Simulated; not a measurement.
# Ge2N2S4, r2SCAN: a self-consistent calculation at fixed positions

Program: an electronic-structure code (development build), plane waves with its own PAW datasets. The cell is a known structure type with other elements put in, at an estimated volume. It was generated, and needn't be a real material.

## Input

Lengths are in Å, energies in eV and positions fractional. Keys for the starting density, mixing and convergence are left out.

```yaml
crystal:
  lattice:
    - [3.193964, 5.253186, 0.0]
    - [3.193964, -5.253186, 0.0]
    - [1.984205, 0.0, -4.674488]
  atoms:
    - { symbol: Ge, position: [0.9967, 0.0033, 0.75] }
    - { symbol: Ge, position: [0.0033, 0.9967, 0.25] }
    - { symbol: "N", position: [0.3547, 0.6453, 0.75] }
    - { symbol: "N", position: [0.6453, 0.3547, 0.25] }
    - { symbol: S, position: [0.28, 0.08, 0.908] }
    - { symbol: S, position: [0.92, 0.72, 0.592] }
    - { symbol: S, position: [0.72, 0.92, 0.092] }
    - { symbol: S, position: [0.08, 0.28, 0.408] }
kpoints:
  mp_grid: { grid: [4, 4, 4], shift: [0.0, 0.0, 0.0] }
magnetization:
  spin_polarized: false
scf:
  occupations: { method: methfessel_paxton, width: 0.1081 }
  lower_state_search: "off"
hamiltonian:
  pseudopotentials: { kind: paw }
  xc: r2scan
basis:
  ecutwfc: 500
```

## Result

- Free energy: -12979.1630 eV per cell, -1622.3954 eV per atom (its zero depends on the PAW datasets)
- Energy extrapolated to zero smearing: -12979.1635 eV per cell
- Valence electrons: 62
- k-points at the start of the run: 24
- Spin: not polarised

Electrons near each atom are the smooth valence density's integral over a sphere (radii in Å: Ge 1.40, N 1.02, S 1.32). The spheres may overlap, only waves up to 11 Å⁻¹ are summed, and the values aren't ionic charges.

| Atom | Electrons |
|---|---|
| Ge 1 | 15.09 |
| Ge 2 | 15.09 |
| N 3 | 4.09 |
| N 4 | 4.09 |
| S 5 | 5.91 |
| S 6 | 5.91 |
| S 7 | 5.91 |
| S 8 | 5.91 |

Long-wave Fourier components of the smooth valence density, as its integral over the cell times exp(-iG·r), in electrons:

| h k l | d, Å | Re | Im |
|---|---|---|---|
| 1 -1 0 | 5.253 | 27.5 | 0.00 |
| 0 1 0 | 5.131 | 24.8 | 0.00 |
| 1 0 0 | 5.131 | 24.8 | 0.00 |
| 0 1 1 | 4.252 | -1.08 | 0.00 |
| 1 0 1 | 4.252 | 1.08 | 0.00 |
| 1 -1 1 | 3.492 | -1.10 | 0.00 |
| 1 -1 -1 | 3.492 | 1.10 | 0.00 |
| 1 -2 0 | 3.009 | 23.9 | 0.00 |
| 2 -1 0 | 3.009 | 23.9 | 0.00 |
| 0 1 -1 | 2.986 | 10.6 | 0.00 |
| 1 0 -1 | 2.986 | -10.6 | 0.00 |
| 1 1 0 | 2.940 | 19.1 | 0.00 |
| 1 -2 -1 | 2.797 | 3.47 | 0.00 |
| 2 -1 1 | 2.797 | -3.47 | 0.00 |

This state isn't known to be the ground state.
